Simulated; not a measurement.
# TmS2Rb, PBE: a self-consistent calculation at fixed positions

Program: an electronic-structure code (development build), plane waves with its own PAW datasets. The cell is strained, with displaced atoms. It was generated, and needn't be a real material.

## Input

Lengths are in Å, energies in eV and positions fractional. Keys for the starting density, mixing and convergence are left out.

```yaml
crystal:
  lattice:
    - [2.029904, 3.569014, -0.002025]
    - [-1.976991, 3.538465, 0.047187]
    - [-2.087823, 1.218679, 7.765495]
  atoms:
    - { symbol: Tm, position: [0.50945, 0.989159, 0.50273] }
    - { symbol: S, position: [0.218681, 0.541534, 0.692019] }
    - { symbol: S, position: [0.778571, 0.466938, 0.313912] }
    - { symbol: Rb, position: [0.036751, 0.948307, 0.013727] }
kpoints:
  mp_grid: { grid: [5, 6, 3], shift: [0.5, 0.5, 0.5] }
magnetization:
  spin_polarized: false
scf:
  occupations: { method: fermi_dirac }
  lower_state_search: "off"
hamiltonian:
  pseudopotentials: { kind: paw }
  xc: pbe
basis:
  ecutwfc: 420
```

## Result

- Free energy: -17989.2875 eV per cell, -4497.3219 eV per atom (its zero depends on the PAW datasets)
- Energy extrapolated to zero smearing: -17989.0741 eV per cell
- Valence electrons: 44
- k-points at the start of the run: 45
- Spin: not polarised

Electrons near each atom are the smooth valence density's integral over a sphere (radii in Å: Tm 1.40, S 1.32, Rb 1.40). The spheres may overlap, only waves up to 11 Å⁻¹ are summed, and the values aren't ionic charges.

| Atom | Electrons |
|---|---|
| Tm 1 | 20.79 |
| S 2 | 5.32 |
| S 3 | 5.34 |
| Rb 4 | 7.46 |

Long-wave Fourier components of the smooth valence density, as its integral over the cell times exp(-iG·r), in electrons:

| h k l | d, Å | Re | Im |
|---|---|---|---|
| 0 0 1 | 7.731 | -17.7 | -0.22 |
| 0 0 2 | 3.866 | 17.6 | -1.33 |
| 1 1 0 | 3.505 | -11.7 | 0.30 |
| 1 0 0 | 3.465 | -10.8 | -0.11 |
| 0 1 1 | 3.443 | -11.1 | 0.26 |
| 1 1 1 | 3.410 | 15.5 | 0.12 |
| 1 0 -1 | 3.376 | 15.1 | -1.58 |
| 0 1 0 | 3.297 | 14.9 | 2.79 |
| 0 1 2 | 3.012 | 24.5 | 0.87 |
| 1 1 -1 | 3.012 | 24.8 | 1.16 |
| 1 0 1 | 2.985 | 24.0 | -2.53 |
| 1 1 2 | 2.839 | -8.18 | -0.08 |
| 1 0 -2 | 2.821 | -8.73 | 0.27 |
| 0 1 -1 | 2.741 | -8.88 | 0.16 |

This state isn't known to be the ground state.
